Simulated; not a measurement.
# Cr5Nd, PBE +U: a self-consistent calculation at fixed positions

Program: an electronic-structure code (development build), plane waves with its own PAW datasets. The cell is a known structure type with other elements put in, at an estimated volume. It was generated, and needn't be a real material.

## Input

Lengths are in Å, energies in eV and positions fractional. Keys for the starting density, mixing and convergence are left out.

```yaml
crystal:
  lattice:
    - [5.1698497, 0.0, 0.0]
    - [-2.58492485, 4.4772242, 0.0]
    - [0.0, 0.0, 4.08634887]
  symmetry: { detect: false, time_reversal: true }
  atoms:
    - { symbol: Cr, position: [0.3333, 0.6667, 0.0], spin: 3.0 }
    - { symbol: Cr, position: [0.6666, 0.3333, 0.0], spin: 3.0 }
    - { symbol: Cr, position: [0.5, 0.0, 0.5], spin: 3.0 }
    - { symbol: Cr, position: [0.5, 0.5, 0.5], spin: 3.0 }
    - { symbol: Cr, position: [0.0, 0.5, 0.5], spin: 3.0 }
    - { symbol: Nd, position: [0.0, 0.0, 0.0], spin: 3.0 }
kpoints:
  mp_grid: { grid: [4, 4, 5], shift: [0.0, 0.0, 0.0] }
magnetization:
  spin_polarized: true
  magnetic_field: -68.91
scf:
  occupations: { method: fermi_dirac }
  lower_state_search: standard
hamiltonian:
  pseudopotentials: { kind: paw }
  xc: pbe
  hubbard:
    projectors: all-electron-ortho-atomic
    sites:
      - { species: Cr, l: d, u_eff: 1.05 }
      - { species: Nd, l: f, u_eff: 7.37 }
basis:
  ecutwfc: 420
```

## Result

- Free energy: -24211.2839 eV per cell, -4035.2140 eV per atom (its zero depends on the PAW datasets)
- Energy extrapolated to zero smearing: -24211.1966 eV per cell
- Valence electrons: 84
- k-points at the start of the run: 42
- Spin: collinear
- Total spin moment of the cell: about 0.0 μB

Electrons near each atom are the smooth valence density's integral over a sphere (radii in Å: Cr 1.40, Nd 1.40). The spheres may overlap, only waves up to 11 Å⁻¹ are summed, and the values aren't ionic charges. The spin moments are the program's own, from other spheres that don't overlap.

| Atom | Electrons | Spin moment, μB |
|---|---|---|
| Cr 1 | 13.65 | 2.69 |
| Cr 2 | 13.65 | 2.69 |
| Cr 3 | 13.63 | -2.73 |
| Cr 4 | 13.63 | -2.74 |
| Cr 5 | 13.63 | -2.74 |
| Nd 6 | 11.63 | 3.08 |

Long-wave Fourier components of the smooth valence density, as its integral over the cell times exp(-iG·r), in electrons:

| h k l | d, Å | Re | Im |
|---|---|---|---|
| 0 1 0 | 4.477 | -13.5 | 0.00 |
| 1 0 0 | 4.477 | -13.5 | 0.00 |
| 1 -1 0 | 4.477 | -13.5 | 0.00 |
| 0 0 1 | 4.086 | -2.11 | 0.00 |
| 0 1 1 | 3.018 | 6.58 | 0.00 |
| 0 1 -1 | 3.018 | 6.58 | 0.00 |
| 1 0 1 | 3.018 | 6.57 | 0.00 |
| 1 0 -1 | 3.018 | 6.58 | 0.00 |
| 1 -1 1 | 3.018 | 6.58 | 0.00 |
| 1 -1 -1 | 3.018 | 6.57 | 0.00 |
| 1 1 0 | 2.585 | 13.7 | 0.01 |
| 1 -2 0 | 2.585 | 13.7 | 0.01 |
| 2 -1 0 | 2.585 | 13.7 | 0.01 |
| 0 2 0 | 2.239 | 18.9 | 0.00 |

This state isn't known to be the ground state. An open f shell has many self-consistent states, and a run often ends in a higher one.
